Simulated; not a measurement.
# Y2Nb2O6, PBE: a self-consistent calculation at fixed positions

Program: an electronic-structure code (development build), plane waves with its own PAW datasets. The cell is a known structure type with other elements put in, then strained and with its atoms displaced. It was generated, and needn't be a real material.

## Input

Lengths are in Å, energies in eV and positions fractional. Keys for the starting density, mixing and convergence are left out.

```yaml
crystal:
  lattice:
    - [0.014872, 5.470831, -0.106521]
    - [5.339382, 0.014872, 0.024083]
    - [2.660079, 2.818257, -3.909944]
  atoms:
    - { symbol: "Y", position: [0.742229, 0.246783, 0.508354] }
    - { symbol: "Y", position: [0.254939, 0.757874, 0.503188] }
    - { symbol: Nb, position: [0.998837, 0.013693, 0.988953] }
    - { symbol: Nb, position: [0.492188, 0.502042, 0.013249] }
    - { symbol: O, position: [0.732485, 0.232759, 0.003173] }
    - { symbol: O, position: [0.230775, 0.265698, 0.003642] }
    - { symbol: O, position: [0.264185, 0.772813, 0.00491] }
    - { symbol: O, position: [0.768638, 0.725281, 0.009479] }
    - { symbol: O, position: [0.252713, 0.260257, 0.494823] }
    - { symbol: O, position: [0.753818, 0.724694, 0.516481] }
kpoints:
  mp_grid: { grid: [4, 4, 5], shift: [0.5, 0.5, 0.0] }
magnetization:
  spin_polarized: false
scf:
  occupations: { method: fermi_dirac }
  lower_state_search: "off"
hamiltonian:
  pseudopotentials: { kind: paw }
  xc: pbe
basis:
  ecutwfc: 420
```

## Result

- Free energy: -20214.3354 eV per cell, -2021.4335 eV per atom (its zero depends on the PAW datasets)
- Energy extrapolated to zero smearing: -20214.2704 eV per cell
- Valence electrons: 84
- k-points at the start of the run: 40
- Spin: not polarised

Electrons near each atom are the smooth valence density's integral over a sphere (radii in Å: Y 1.40, Nb 1.40, O 0.95). The spheres may overlap, only waves up to 11 Å⁻¹ are summed, and the values aren't ionic charges.

| Atom | Electrons |
|---|---|
| Y 1 | 8.85 |
| Y 2 | 8.85 |
| Nb 3 | 12.99 |
| Nb 4 | 13.08 |
| O 5 | 5.90 |
| O 6 | 5.86 |
| O 7 | 5.87 |
| O 8 | 5.88 |
| O 9 | 5.90 |
| O 10 | 5.81 |

Long-wave Fourier components of the smooth valence density, as its integral over the cell times exp(-iG·r), in electrons:

| h k l | d, Å | Re | Im |
|---|---|---|---|
| 1 0 1 | 4.549 | -0.08 | 1.02 |
| 0 1 0 | 4.412 | -0.70 | -0.79 |
| 1 0 0 | 4.385 | -0.34 | -0.40 |
| 0 1 1 | 4.375 | 0.47 | 0.69 |
| 0 0 1 | 3.866 | 13.8 | 0.06 |
| 1 1 1 | 3.831 | 13.6 | -0.21 |
| 1 -1 0 | 3.809 | 13.4 | -0.23 |
| 1 -1 1 | 2.760 | 13.2 | 1.05 |
| 1 1 2 | 2.750 | 13.1 | -0.83 |
| 2 0 1 | 2.734 | 13.6 | 0.14 |
| 1 1 0 | 2.693 | 12.7 | -0.85 |
| 0 2 1 | 2.670 | 13.0 | -1.01 |
| 1 -1 -1 | 2.669 | 12.4 | 1.50 |
| 1 0 2 | 2.367 | 1.30 | 1.22 |

This state isn't known to be the ground state.
